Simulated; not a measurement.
# Er2Se, PBEsol +U: a self-consistent calculation at fixed positions

Program: an electronic-structure code (development build), plane waves with its own PAW datasets. The cell is a known structure type with other elements put in, at an estimated volume. It was generated, and needn't be a real material.

## Input

Lengths are in Å, energies in eV and positions fractional. Keys for the starting density, mixing and convergence are left out.

```yaml
crystal:
  lattice:
    - [0.0, 3.49329465, 3.49329465]
    - [3.49329465, 0.0, 3.49329465]
    - [3.49329465, 3.49329465, 0.0]
  atoms:
    - { symbol: Er, position: [0.25, 0.25, 0.25] }
    - { symbol: Er, position: [0.75, 0.75, 0.75] }
    - { symbol: Se, position: [0.0, 0.0, 0.0] }
kpoints:
  mp_grid: { grid: [5, 5, 5], shift: [0.0, 0.0, 0.0] }
magnetization:
  spin_polarized: true
scf:
  occupations: { method: fermi_dirac }
hamiltonian:
  pseudopotentials: { kind: paw }
  xc: pbesol
  hubbard:
    projectors: all-electron-ortho-atomic
    sites: [{ species: Er, l: f, u_eff: 3.2 }]
basis:
  ecutwfc: 420
```

## Result

- Free energy: -29372.6010 eV per cell, -9790.8670 eV per atom (its zero depends on the PAW datasets)
- Energy extrapolated to zero smearing: -29372.5392 eV per cell
- Valence electrons: 60
- k-points at the start of the run: 63 (the crystal's symmetry wasn't imposed)
- Spin: collinear
- Total spin moment of the cell: about 4.4 μB

Electrons near each atom are the smooth valence density's integral over a sphere (radii in Å: Er 1.40, Se 1.40). The spheres may overlap, only waves up to 11 Å⁻¹ are summed, and the values aren't ionic charges. The spin moments are the program's own, from other spheres that don't overlap.

| Atom | Electrons | Spin moment, μB |
|---|---|---|
| Er 1 | 20.04 | 2.13 |
| Er 2 | 20.04 | 2.13 |
| Se 3 | 15.10 | -0.01 |

Long-wave Fourier components of the smooth valence density, as its integral over the cell times exp(-iG·r), in electrons:

| h k l | d, Å | Re | Im |
|---|---|---|---|
| 0 1 0 | 4.034 | 12.6 | 0.00 |
| 1 0 0 | 4.034 | 12.6 | 0.00 |
| 0 0 1 | 4.034 | 12.6 | 0.00 |
| 1 1 1 | 4.034 | 12.6 | 0.00 |
| 1 1 0 | 3.493 | -19.8 | 0.00 |
| 0 1 1 | 3.493 | -19.8 | 0.00 |
| 1 0 1 | 3.493 | -19.8 | 0.00 |
| 1 -1 0 | 2.470 | 34.9 | 0.00 |
| 0 1 -1 | 2.470 | 34.9 | 0.00 |
| 1 0 -1 | 2.470 | 34.9 | 0.00 |
| 1 2 1 | 2.470 | 34.9 | 0.00 |
| 2 1 1 | 2.470 | 34.9 | 0.00 |
| 1 1 2 | 2.470 | 34.9 | 0.00 |
| 0 2 1 | 2.107 | 8.10 | 0.00 |

This state isn't known to be the ground state. An open f shell has many self-consistent states, and a run often ends in a higher one.
